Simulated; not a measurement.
# Bi2Ta2O8Cd, PBE: a self-consistent calculation at fixed positions

Program: an electronic-structure code (development build), plane waves with its own PAW datasets. The cell is a crystal's, with a point defect. It was generated, and needn't be a real material.

## Input

Lengths are in Å, energies in eV and positions fractional. Keys for the starting density, mixing and convergence are left out.

```yaml
crystal:
  lattice:
    - [4.25966, -0.016752, 0.047446]
    - [2.161976, -8.058475, 0.033092]
    - [-0.068122, 0.00701, -6.025373]
  atoms:
    - { symbol: Bi, position: [0.306482, 0.34866, 0.732477] }
    - { symbol: Bi, position: [0.696507, 0.635834, 0.228233] }
    - { symbol: Ta, position: [0.057248, 0.832763, 0.740963] }
    - { symbol: Ta, position: [0.939686, 0.162195, 0.210484] }
    - { symbol: O, position: [0.006013, 0.999856, 0.988006] }
    - { symbol: O, position: [0.971053, 0.006155, 0.489071] }
    - { symbol: O, position: [0.661786, 0.751978, 0.722844] }
    - { symbol: O, position: [0.363168, 0.222513, 0.25623] }
    - { symbol: O, position: [0.162814, 0.666944, 0.515288] }
    - { symbol: O, position: [0.831031, 0.336986, 0.03007] }
    - { symbol: O, position: [0.822596, 0.358256, 0.482888] }
    - { symbol: O, position: [0.171546, 0.64935, 0.965667] }
    - { symbol: Cd, position: [0.751693, 0.523437, 0.659046] }
kpoints:
  mp_grid: { grid: [5, 3, 3], shift: [0.0, 0.0, 0.0] }
magnetization:
  spin_polarized: false
scf:
  occupations: { method: fermi_dirac }
  lower_state_search: "off"
hamiltonian:
  pseudopotentials: { kind: paw }
  xc: pbe
basis:
  ecutwfc: 420
```

## Result

- Free energy: -57446.9703 eV per cell, -4418.9977 eV per atom (its zero depends on the PAW datasets)
- Energy extrapolated to zero smearing: -57446.8931 eV per cell
- Valence electrons: 124
- k-points at the start of the run: 23
- Spin: not polarised

Electrons near each atom are the smooth valence density's integral over a sphere (radii in Å: Bi 1.40, Ta 1.40, O 0.95, Cd 1.40). The spheres may overlap, only waves up to 11 Å⁻¹ are summed, and the values aren't ionic charges.

| Atom | Electrons |
|---|---|
| Bi 1 | 12.71 |
| Bi 2 | 12.47 |
| Ta 3 | 11.63 |
| Ta 4 | 11.86 |
| O 5 | 5.79 |
| O 6 | 5.64 |
| O 7 | 5.79 |
| O 8 | 5.60 |
| O 9 | 5.69 |
| O 10 | 5.76 |
| O 11 | 5.84 |
| O 12 | 5.60 |
| Cd 13 | 20.17 |

Long-wave Fourier components of the smooth valence density, as its integral over the cell times exp(-iG·r), in electrons:

| h k l | d, Å | Re | Im |
|---|---|---|---|
| 0 1 0 | 8.050 | -23.5 | 2.14 |
| 0 0 1 | 6.024 | -8.74 | 15.3 |
| 0 1 -1 | 4.828 | 23.7 | 11.3 |
| 0 1 1 | 4.818 | -4.40 | -17.1 |
| 1 1 0 | 4.125 | 11.1 | -15.0 |
| 1 0 0 | 4.109 | 23.4 | 17.2 |
| 0 2 0 | 4.025 | -4.91 | -7.10 |
| 1 1 -1 | 3.440 | 12.8 | 6.73 |
| 1 0 -1 | 3.428 | -2.74 | -7.80 |
| 1 1 1 | 3.369 | -5.98 | 1.76 |
| 1 0 1 | 3.362 | 5.91 | -5.78 |
| 0 2 -1 | 3.350 | 17.3 | -11.3 |
| 1 2 0 | 3.349 | 14.3 | 16.1 |
| 0 2 1 | 3.343 | -31.6 | 7.14 |

This state isn't known to be the ground state.
